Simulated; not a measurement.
# F8Pd2Cu2, r2SCAN: a self-consistent calculation at fixed positions

Program: an electronic-structure code (development build), plane waves with its own PAW datasets. The cell is a known structure type with other elements put in, at an estimated volume. It was generated, and needn't be a real material.

## Input

Lengths are in Å, energies in eV and positions fractional. Keys for the starting density, mixing and convergence are left out.

```yaml
crystal:
  lattice:
    - [4.117745, 0.0, 0.0]
    - [2.058872, -6.426847, 0.0]
    - [0.0, 0.0, -5.106703]
  atoms:
    - { symbol: F, position: [0.9321, 0.1358, 0.965] }
    - { symbol: F, position: [0.0679, 0.8642, 0.465] }
    - { symbol: F, position: [0.4812, 0.0376, 0.6635] }
    - { symbol: F, position: [0.5188, 0.9624, 0.1635] }
    - { symbol: F, position: [0.302, 0.396, 0.7573] }
    - { symbol: F, position: [0.698, 0.604, 0.2573] }
    - { symbol: F, position: [0.3291, 0.3418, 0.245] }
    - { symbol: F, position: [0.6709, 0.6582, 0.745] }
    - { symbol: Pd, position: [0.137, 0.726, 0.0] }
    - { symbol: Pd, position: [0.863, 0.274, 0.5] }
    - { symbol: Cu, position: [0.4074, 0.1852, 0.9761] }
    - { symbol: Cu, position: [0.5926, 0.8148, 0.4761] }
kpoints:
  mp_grid: { grid: [5, 3, 4], shift: [0.0, 0.0, 0.5] }
magnetization:
  spin_polarized: false
scf:
  occupations: { method: cold, width: 0.0418 }
  lower_state_search: "off"
hamiltonian:
  pseudopotentials: { kind: paw }
  xc: r2scan
basis:
  ecutwfc: 500
```

## Result

- Free energy: -33701.5618 eV per cell, -2808.4635 eV per atom (its zero depends on the PAW datasets)
- Energy extrapolated to zero smearing: -33701.5599 eV per cell
- Valence electrons: 130
- k-points at the start of the run: 16
- Spin: not polarised

Electrons near each atom are the smooth valence density's integral over a sphere (radii in Å: F 0.96, Pd 1.40, Cu 1.40). The spheres may overlap, only waves up to 11 Å⁻¹ are summed, and the values aren't ionic charges.

| Atom | Electrons |
|---|---|
| F 1 | 6.71 |
| F 2 | 6.71 |
| F 3 | 6.83 |
| F 4 | 6.83 |
| F 5 | 6.73 |
| F 6 | 6.73 |
| F 7 | 6.76 |
| F 8 | 6.76 |
| Pd 9 | 16.62 |
| Pd 10 | 16.62 |
| Cu 11 | 20.62 |
| Cu 12 | 20.62 |

Long-wave Fourier components of the smooth valence density, as its integral over the cell times exp(-iG·r), in electrons:

| h k l | d, Å | Re | Im |
|---|---|---|---|
| 0 1 0 | 6.427 | 12.9 | 0.00 |
| 0 1 1 | 3.998 | 5.98 | -9.87 |
| 0 1 -1 | 3.998 | -5.98 | -9.87 |
| 1 0 0 | 3.921 | -19.1 | 0.00 |
| 1 1 0 | 3.921 | -19.1 | 0.00 |
| 0 2 0 | 3.213 | -36.6 | 0.00 |
| 1 0 1 | 3.110 | 3.22 | -29.4 |
| 1 0 -1 | 3.110 | -3.22 | -29.4 |
| 1 1 1 | 3.110 | -3.22 | 29.4 |
| 1 1 -1 | 3.110 | 3.22 | 29.4 |
| 1 2 0 | 2.969 | -1.75 | 0.00 |
| 1 -1 0 | 2.969 | -1.75 | 0.00 |
| 0 2 1 | 2.720 | 8.65 | -32.9 |
| 0 2 -1 | 2.720 | -8.65 | -32.9 |

This state isn't known to be the ground state.
